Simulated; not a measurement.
# BaTiSi2O6, r2SCAN +U: a self-consistent calculation at fixed positions

Program: an electronic-structure code (development build), plane waves with its own PAW datasets. The cell is a known structure type with other elements put in, at an estimated volume. It was generated, and needn't be a real material.

## Input

Lengths are in Å, energies in eV and positions fractional. Keys for the starting density, mixing and convergence are left out.

```yaml
crystal:
  lattice:
    - [2.618247, 4.534935, 0.0]
    - [-2.618247, 4.534935, 0.0]
    - [-2.618247, 1.511642, 5.696435]
  atoms:
    - { symbol: Ba, position: [0.0, 0.0, 0.0] }
    - { symbol: Ti, position: [0.5, 0.0, 0.5] }
    - { symbol: Si, position: [0.7658, 0.4684, 0.2974] }
    - { symbol: Si, position: [0.2342, 0.5316, 0.7026] }
    - { symbol: O, position: [0.0767, 0.2869, 0.2905] }
    - { symbol: O, position: [0.6364, 0.7862, 0.2905] }
    - { symbol: O, position: [0.5774, 0.3459, 0.2905] }
    - { symbol: O, position: [0.9233, 0.7131, 0.7095] }
    - { symbol: O, position: [0.3636, 0.2138, 0.7095] }
    - { symbol: O, position: [0.4226, 0.6541, 0.7095] }
kpoints:
  mp_grid: { grid: [4, 5, 3], shift: [0.0, 0.5, 0.5] }
magnetization:
  spin_polarized: false
scf:
  occupations: { method: fermi_dirac }
  lower_state_search: "off"
hamiltonian:
  pseudopotentials: { kind: paw }
  xc: r2scan
  hubbard:
    projectors: all-electron-ortho-atomic
    sites: [{ species: Ti, l: d, u_eff: 1.07 }]
basis:
  ecutwfc: 500
```

## Result

- Free energy: -13163.4382 eV per cell, -1316.3438 eV per atom (its zero depends on the PAW datasets)
- Energy extrapolated to zero smearing: -13163.3090 eV per cell
- Valence electrons: 66
- k-points at the start of the run: 31
- Spin: not polarised

Electrons near each atom are the smooth valence density's integral over a sphere (radii in Å: Ba 1.40, Ti 1.40, Si 1.40, O 0.95). The spheres may overlap, only waves up to 11 Å⁻¹ are summed, and the values aren't ionic charges.

| Atom | Electrons |
|---|---|
| Ba 1 | 7.32 |
| Ti 2 | 11.58 |
| Si 3 | 9.38 |
| Si 4 | 9.38 |
| O 5 | 6.03 |
| O 6 | 6.03 |
| O 7 | 6.03 |
| O 8 | 6.03 |
| O 9 | 6.03 |
| O 10 | 6.03 |

Eigenvalues of the Hubbard occupation matrices (for one spin):

- Ti 2 3d: 0.17 0.17 0.22 0.23 0.37

Long-wave Fourier components of the smooth valence density, as its integral over the cell times exp(-iG·r), in electrons:

| h k l | d, Å | Re | Im |
|---|---|---|---|
| 0 0 1 | 5.696 | -13.1 | 0.00 |
| 0 1 1 | 4.383 | -9.98 | 0.00 |
| 1 0 0 | 4.383 | -9.98 | 0.00 |
| 1 1 0 | 4.383 | -9.98 | 0.00 |
| 1 1 1 | 4.006 | 4.43 | 0.00 |
| 0 1 0 | 4.006 | 4.43 | 0.00 |
| 1 0 -1 | 4.006 | 4.43 | 0.00 |
| 0 1 2 | 3.110 | 21.4 | 0.00 |
| 1 0 1 | 3.110 | 21.4 | 0.00 |
| 1 1 -1 | 3.110 | 21.4 | 0.00 |
| 0 0 2 | 2.848 | -14.8 | 0.00 |
| 0 1 -1 | 2.729 | 4.99 | 0.00 |
| 1 0 -2 | 2.729 | 4.98 | 0.00 |
| 1 1 2 | 2.729 | 4.98 | 0.00 |

This state isn't known to be the ground state.
